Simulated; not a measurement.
# Te2Rb4Cl12, BLYP: a self-consistent calculation at fixed positions

Program: an electronic-structure code (development build), plane waves with its own PAW datasets. The cell is a slab in vacuum. It was generated, and needn't be a real material.

## Input

Lengths are in Å, energies in eV and positions fractional. Keys for the starting density, mixing and convergence are left out.

```yaml
crystal:
  lattice:
    - [7.456162, 0.0, 0.0]
    - [-3.909522, -6.386696, 0.0]
    - [0.0, 0.0, 25.026217]
  atoms:
    - { symbol: Te, position: [0.038349, 0.948543, 0.026711] }
    - { symbol: Te, position: [0.459788, 0.665304, 0.27758] }
    - { symbol: Rb, position: [0.412198, 0.641662, 0.097158] }
    - { symbol: Rb, position: [0.744938, 0.293378, 0.346976] }
    - { symbol: Rb, position: [0.08014, 0.956941, 0.212391] }
    - { symbol: Rb, position: [0.378613, 0.615863, 0.468194] }
    - { symbol: Cl, position: [0.390511, 0.142715, 0.087511] }
    - { symbol: Cl, position: [0.711068, 0.769466, 0.340763] }
    - { symbol: Cl, position: [0.839068, 0.10716, 0.09076] }
    - { symbol: Cl, position: [0.227424, 0.811407, 0.341867] }
    - { symbol: Cl, position: [0.049613, 0.448119, 0.213701] }
    - { symbol: Cl, position: [0.417426, 0.149407, 0.46935] }
    - { symbol: Cl, position: [0.548167, 0.465599, 0.212556] }
    - { symbol: Cl, position: [0.891171, 0.119818, 0.468814] }
    - { symbol: Cl, position: [0.550676, 0.935283, 0.220136] }
    - { symbol: Cl, position: [0.864292, 0.607536, 0.467498] }
    - { symbol: Cl, position: [0.869471, 0.661708, 0.093061] }
    - { symbol: Cl, position: [0.235443, 0.291051, 0.357386] }
kpoints:
  mp_grid: { grid: [3, 3, 1], shift: [0.0, 0.5, 0.0] }
magnetization:
  spin_polarized: false
scf:
  occupations: { method: gaussian, width: 0.0616 }
  lower_state_search: "off"
hamiltonian:
  pseudopotentials: { kind: paw }
  xc: blyp
basis:
  ecutwfc: 420
```

## Result

- Free energy: -40143.5426 eV per cell, -2230.1968 eV per atom (its zero depends on the PAW datasets)
- Energy extrapolated to zero smearing: -40143.5194 eV per cell
- Valence electrons: 152
- k-points at the start of the run: 5
- Spin: not polarised

Electrons near each atom are the smooth valence density's integral over a sphere (radii in Å: Te 1.40, Rb 1.40, Cl 1.28). The spheres may overlap, only waves up to 11 Å⁻¹ are summed, and the values aren't ionic charges.

| Atom | Electrons |
|---|---|
| Te 1 | 13.83 |
| Te 2 | 13.98 |
| Rb 3 | 7.42 |
| Rb 4 | 7.41 |
| Rb 5 | 7.42 |
| Rb 6 | 7.41 |
| Cl 7 | 6.08 |
| Cl 8 | 6.24 |
| Cl 9 | 6.09 |
| Cl 10 | 6.10 |
| Cl 11 | 6.14 |
| Cl 12 | 5.94 |
| Cl 13 | 6.18 |
| Cl 14 | 5.98 |
| Cl 15 | 6.27 |
| Cl 16 | 5.97 |
| Cl 17 | 6.12 |
| Cl 18 | 6.10 |

Long-wave Fourier components of the smooth valence density, as the integral over the cell of the density times exp(-iG·r), in electrons:

| h k l | d, Å | Re | Im |
|---|---|---|---|
| 0 0 1 | 25.026 | -2.02 | -93.6 |
| 0 0 2 | 12.513 | 2.25 | -0.65 |
| 0 0 3 | 8.342 | 2.04 | -22.0 |
| 1 -1 0 | 6.519 | 17.8 | 6.74 |
| 0 1 0 | 6.387 | 5.14 | 17.3 |
| 1 0 0 | 6.359 | -4.38 | -5.07 |
| 1 -1 1 | 6.308 | 24.1 | -16.1 |
| 1 -1 -1 | 6.308 | 0.75 | -2.66 |
| 0 0 4 | 6.257 | 18.6 | -14.3 |
| 0 1 1 | 6.188 | 31.1 | 10.4 |
| 0 1 -1 | 6.188 | 3.19 | 1.35 |
| 1 0 1 | 6.163 | 11.0 | 10.5 |
| 1 0 -1 | 6.163 | 18.1 | -14.3 |
| 1 -1 2 | 5.781 | 3.12 | -22.6 |

This state isn't known to be the ground state.
